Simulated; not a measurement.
# Fe2SrP2, r2SCAN: a self-consistent calculation at fixed positions

Program: an electronic-structure code (development build), plane waves with its own PAW datasets. The cell is a known structure type with other elements put in, at an estimated volume. It was generated, and needn't be a real material.

## Input

Lengths are in Å, energies in eV and positions fractional. Keys for the starting density, mixing and convergence are left out.

```yaml
crystal:
  lattice:
    - [0.0, 3.736219, 0.0]
    - [3.736219, 0.0, 0.0]
    - [1.868109, 1.868109, -6.052869]
  atoms:
    - { symbol: Fe, position: [0.75, 0.25, 0.5] }
    - { symbol: Fe, position: [0.25, 0.75, 0.5] }
    - { symbol: Sr, position: [0.0, 0.0, 0.0] }
    - { symbol: P, position: [0.3456, 0.3456, 0.3088] }
    - { symbol: P, position: [0.6544, 0.6544, 0.6912] }
kpoints:
  mp_grid: { grid: [5, 5, 3], shift: [0.5, 0.5, 0.5] }
magnetization:
  spin_polarized: false
scf:
  occupations: { method: fermi_dirac }
  lower_state_search: "off"
hamiltonian:
  pseudopotentials: { kind: paw }
  xc: r2scan
basis:
  ecutwfc: 500
```

## Result

- Free energy: -14048.7872 eV per cell, -2809.7574 eV per atom (its zero depends on the PAW datasets)
- Energy extrapolated to zero smearing: -14048.7366 eV per cell
- Valence electrons: 52
- k-points at the start of the run: 24
- Spin: not polarised

Electrons near each atom are the smooth valence density's integral over a sphere (radii in Å: Fe 1.40, Sr 1.40, P 1.39). The spheres may overlap, only waves up to 11 Å⁻¹ are summed, and the values aren't ionic charges.

| Atom | Electrons |
|---|---|
| Fe 1 | 16.50 |
| Fe 2 | 16.50 |
| Sr 3 | 8.03 |
| P 4 | 5.19 |
| P 5 | 5.19 |

Long-wave Fourier components of the smooth valence density, as its integral over the cell times exp(-iG·r), in electrons:

| h k l | d, Å | Re | Im |
|---|---|---|---|
| 0 0 1 | 6.053 | -24.3 | 0.00 |
| 0 1 0 | 3.570 | 2.72 | 0.00 |
| 1 0 0 | 3.570 | 2.72 | 0.00 |
| 0 1 1 | 3.570 | 2.72 | 0.00 |
| 1 0 1 | 3.570 | 2.72 | 0.00 |
| 0 0 2 | 3.026 | 24.9 | 0.00 |
| 0 1 -1 | 2.741 | 6.85 | 0.00 |
| 1 0 -1 | 2.741 | 6.85 | 0.00 |
| 0 1 2 | 2.741 | 6.85 | 0.00 |
| 1 0 2 | 2.741 | 6.85 | 0.00 |
| 1 -1 0 | 2.642 | -14.6 | 0.00 |
| 1 1 1 | 2.642 | -14.6 | 0.00 |
| 1 1 0 | 2.421 | 22.7 | 0.00 |
| 1 1 2 | 2.421 | 22.7 | 0.00 |

This state isn't known to be the ground state.
